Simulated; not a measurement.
# BaRu, HSE06: a self-consistent calculation at fixed positions

Program: an electronic-structure code (development build), plane waves with its own PAW datasets. The cell is a known structure type with other elements put in, at an estimated volume. It was generated, and needn't be a real material.

## Input

Lengths are in Å, energies in eV and positions fractional. Keys for the starting density, mixing and convergence are left out.

```yaml
crystal:
  lattice:
    - [0.0, 2.8281586, 2.8281586]
    - [2.8281586, 0.0, 2.8281586]
    - [2.8281586, 2.8281586, 0.0]
  atoms:
    - { symbol: Ba, position: [0.0, 0.0, 0.0] }
    - { symbol: Ru, position: [0.5, 0.5, 0.5], spin: 2.0 }
kpoints:
  mp_grid: { grid: [6, 6, 6], shift: [0, 0, 0] }
magnetization:
  spin_polarized: true
scf:
  occupations: { method: gaussian, width: 0.0916 }
hamiltonian:
  pseudopotentials: { kind: paw }
  xc: hse06
basis:
  ecutwfc: 420
```

## Result

- Free energy: -11831.8039 eV per cell, -5915.9020 eV per atom (its zero depends on the PAW datasets)
- Energy extrapolated to zero smearing: -11831.8033 eV per cell
- Valence electrons: 26
- k-points at the start of the run: 16
- Spin: collinear
- Total spin moment of the cell: about 0.6 μB

Electrons near each atom are the smooth valence density's integral over a sphere (radii in Å: Ba 1.40, Ru 1.40). The spheres may overlap, only waves up to 11 Å⁻¹ are summed, and the values aren't ionic charges. The spin moments are the program's own, from other spheres that don't overlap.

| Atom | Electrons | Spin moment, μB |
|---|---|---|
| Ba 1 | 7.68 | -0.01 |
| Ru 2 | 15.33 | 0.72 |

Long-wave Fourier components of the smooth valence density, as its integral over the cell times exp(-iG·r), in electrons:

| h k l | d, Å | Re | Im |
|---|---|---|---|
| 0 0 1 | 3.266 | -6.58 | 0.00 |
| 0 1 0 | 3.266 | -6.58 | 0.00 |
| 1 0 0 | 3.266 | -6.58 | 0.00 |
| 1 1 1 | 3.266 | -6.58 | 0.00 |
| 0 1 1 | 2.828 | 12.3 | 0.00 |
| 1 0 1 | 2.828 | 12.3 | 0.00 |
| 1 1 0 | 2.828 | 12.2 | 0.00 |
| 1 2 1 | 2.000 | 6.72 | 0.00 |
| 2 1 1 | 2.000 | 6.72 | 0.00 |
| 0 1 -1 | 2.000 | 6.72 | 0.00 |
| 1 0 -1 | 2.000 | 6.72 | 0.00 |
| 1 1 2 | 2.000 | 6.80 | 0.00 |
| 1 -1 0 | 2.000 | 6.80 | 0.00 |
| 0 1 2 | 1.705 | -4.11 | 0.00 |

This state isn't known to be the ground state.
